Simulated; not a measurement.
# P2S7TaCs, r2SCAN: a self-consistent calculation at fixed positions

Program: an electronic-structure code (development build), plane waves with its own PAW datasets. The cell is a known structure type with other elements put in, at an estimated volume, with no exact symmetry. It was generated, and needn't be a real material.

## Input

Lengths are in Å, energies in eV and positions fractional. Keys for the starting density, mixing and convergence are left out.

```yaml
crystal:
  lattice:
    - [3.99747369, 4.64969064, -0.00115394]
    - [4.15506443, -4.79210527, -0.12951144]
    - [1.00754668, -0.10565728, -6.66646647]
  atoms:
    - { symbol: P, position: [0.953984, 0.664199, 0.583772] }
    - { symbol: P, position: [0.337166, 0.080073, 0.41114] }
    - { symbol: S, position: [0.689361, 0.603193, 0.801695] }
    - { symbol: S, position: [0.378549, 0.344552, 0.225233] }
    - { symbol: S, position: [0.847957, 0.491817, 0.317835] }
    - { symbol: S, position: [0.480833, 0.171489, 0.646259] }
    - { symbol: S, position: [0.182617, 0.546169, 0.733886] }
    - { symbol: S, position: [0.431312, 0.806021, 0.28774] }
    - { symbol: S, position: [0.014601, 0.996717, 0.447518] }
    - { symbol: Ta, position: [0.495511, 0.493673, 0.478653] }
    - { symbol: Cs, position: [0.889033, 0.115182, 0.974331] }
kpoints:
  mp_grid: { grid: [3, 3, 3], shift: [0.5, 0.5, 0.0] }
magnetization:
  spin_polarized: false
scf:
  occupations: { method: gaussian, width: 0.0377 }
  lower_state_search: "off"
hamiltonian:
  pseudopotentials: { kind: paw }
  xc: r2scan
basis:
  ecutwfc: 500
```

## Result

- Free energy: -23493.7698 eV per cell, -2135.7973 eV per atom (its zero depends on the PAW datasets)
- Energy extrapolated to zero smearing: -23493.7658 eV per cell
- Valence electrons: 74
- k-points at the start of the run: 14
- Spin: not polarised

Electrons near each atom are the smooth valence density's integral over a sphere (radii in Å: P 1.39, S 1.32, Ta 1.40, Cs 1.40). The spheres may overlap, only waves up to 11 Å⁻¹ are summed, and the values aren't ionic charges.

| Atom | Electrons |
|---|---|
| P 1 | 5.33 |
| P 2 | 6.01 |
| S 3 | 5.46 |
| S 4 | 5.86 |
| S 5 | 5.40 |
| S 6 | 5.80 |
| S 7 | 5.60 |
| S 8 | 5.56 |
| S 9 | 5.69 |
| Ta 10 | 11.84 |
| Cs 11 | 6.70 |

Long-wave Fourier components of the smooth valence density, as its integral over the cell times exp(-iG·r), in electrons:

| h k l | d, Å | Re | Im |
|---|---|---|---|
| 0 0 1 | 6.648 | -20.1 | -2.81 |
| 0 1 0 | 6.210 | -11.9 | -2.87 |
| 1 0 0 | 6.032 | -8.99 | -0.55 |
| 0 1 1 | 4.905 | 5.83 | -5.46 |
| 1 0 1 | 4.725 | 6.23 | 10.6 |
| 1 -1 0 | 4.718 | 11.4 | -5.50 |
| 1 0 -1 | 4.247 | 12.4 | 1.51 |
| 0 1 -1 | 4.243 | 8.97 | 0.08 |
| 1 1 0 | 4.019 | 6.55 | 0.48 |
| 1 -1 -1 | 3.896 | -6.21 | 12.7 |
| 1 -1 1 | 3.800 | -6.38 | 8.64 |
| 1 1 1 | 3.721 | -8.90 | -3.68 |
| 0 0 2 | 3.324 | 0.68 | 6.14 |
| 1 1 -1 | 3.213 | 2.80 | 0.84 |

This state isn't known to be the ground state.
